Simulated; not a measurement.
# Cl6HfTe4, PBE with spin-orbit coupling: a self-consistent calculation at fixed positions

Program: an electronic-structure code (development build), plane waves with its own PAW datasets. The cell is strained, with displaced atoms. It was generated, and needn't be a real material.

## Input

Lengths are in Å, energies in eV and positions fractional. Keys for the starting density, mixing and convergence are left out.

```yaml
crystal:
  lattice:
    - [7.142263, 0.130389, 0.138589]
    - [0.791212, 6.810982, 0.326759]
    - [2.239527, 2.38718, 7.631107]
  atoms:
    - { symbol: Cl, position: [0.124479, 0.614495, 0.096722] }
    - { symbol: Cl, position: [0.854927, 0.369324, 0.893068] }
    - { symbol: Hf, position: [0.991159, 0.009775, 0.030161] }
    - { symbol: Cl, position: [0.24828, 0.016547, 0.676648] }
    - { symbol: Cl, position: [0.734275, 0.996016, 0.314609] }
    - { symbol: Cl, position: [0.221984, 0.15379, 0.105116] }
    - { symbol: Cl, position: [0.711939, 0.897513, 0.908031] }
    - { symbol: Te, position: [0.478742, 0.380112, 0.333769] }
    - { symbol: Te, position: [0.464568, 0.615094, 0.71293] }
    - { symbol: Te, position: [0.281399, 0.643614, 0.489857] }
    - { symbol: Te, position: [0.763821, 0.361571, 0.476128] }
kpoints:
  mp_grid: { grid: [3, 3, 3], shift: [0.5, 0.5, 0.0] }
magnetization:
  noncollinear: true
  spin_orbit: true
scf:
  occupations: { method: fermi_dirac }
hamiltonian:
  pseudopotentials: { kind: paw_fr }
  xc: pbe
basis:
  ecutwfc: 420
```

## Result

- Free energy: -50155.8449 eV per cell, -4559.6223 eV per atom (its zero depends on the PAW datasets)
- Energy extrapolated to zero smearing: -50155.8261 eV per cell
- Valence electrons: 132
- k-points at the start of the run: 14
- Spin: spinor wavefunctions, with every site's spin moment under 0.01 μB

Electrons near each atom are the smooth valence density's integral over a sphere (radii in Å: Cl 1.28, Hf 1.40, Te 1.40). The spheres may overlap, only waves up to 11 Å⁻¹ are summed, and the values aren't ionic charges.

| Atom | Electrons |
|---|---|
| Cl 1 | 6.16 |
| Cl 2 | 6.19 |
| Hf 3 | 23.66 |
| Cl 4 | 6.13 |
| Cl 5 | 6.20 |
| Cl 6 | 6.24 |
| Cl 7 | 6.14 |
| Te 8 | 14.06 |
| Te 9 | 13.97 |
| Te 10 | 14.17 |
| Te 11 | 13.96 |

Long-wave Fourier components of the smooth valence density, as its integral over the cell times exp(-iG·r), in electrons:

| h k l | d, Å | Re | Im |
|---|---|---|---|
| 0 0 1 | 7.471 | -0.45 | -6.09 |
| 1 0 0 | 6.828 | 1.42 | -2.84 |
| 0 1 0 | 6.401 | -3.10 | -3.63 |
| 0 1 1 | 5.959 | 24.5 | -3.28 |
| 1 0 1 | 5.872 | 41.0 | -2.87 |
| 1 1 1 | 5.146 | 14.1 | -1.39 |
| 1 1 0 | 4.747 | 51.3 | 0.07 |
| 1 -1 0 | 4.596 | 16.7 | 10.2 |
| 1 0 -1 | 4.484 | 34.8 | 9.14 |
| 0 1 -1 | 4.208 | 51.7 | 2.97 |
| 1 -1 -1 | 4.034 | 36.4 | 8.16 |
| 1 1 2 | 3.863 | 9.52 | -2.74 |
| 0 1 2 | 3.842 | 20.6 | -15.6 |
| 1 -1 1 | 3.806 | 17.3 | -0.85 |

This state isn't known to be the ground state.
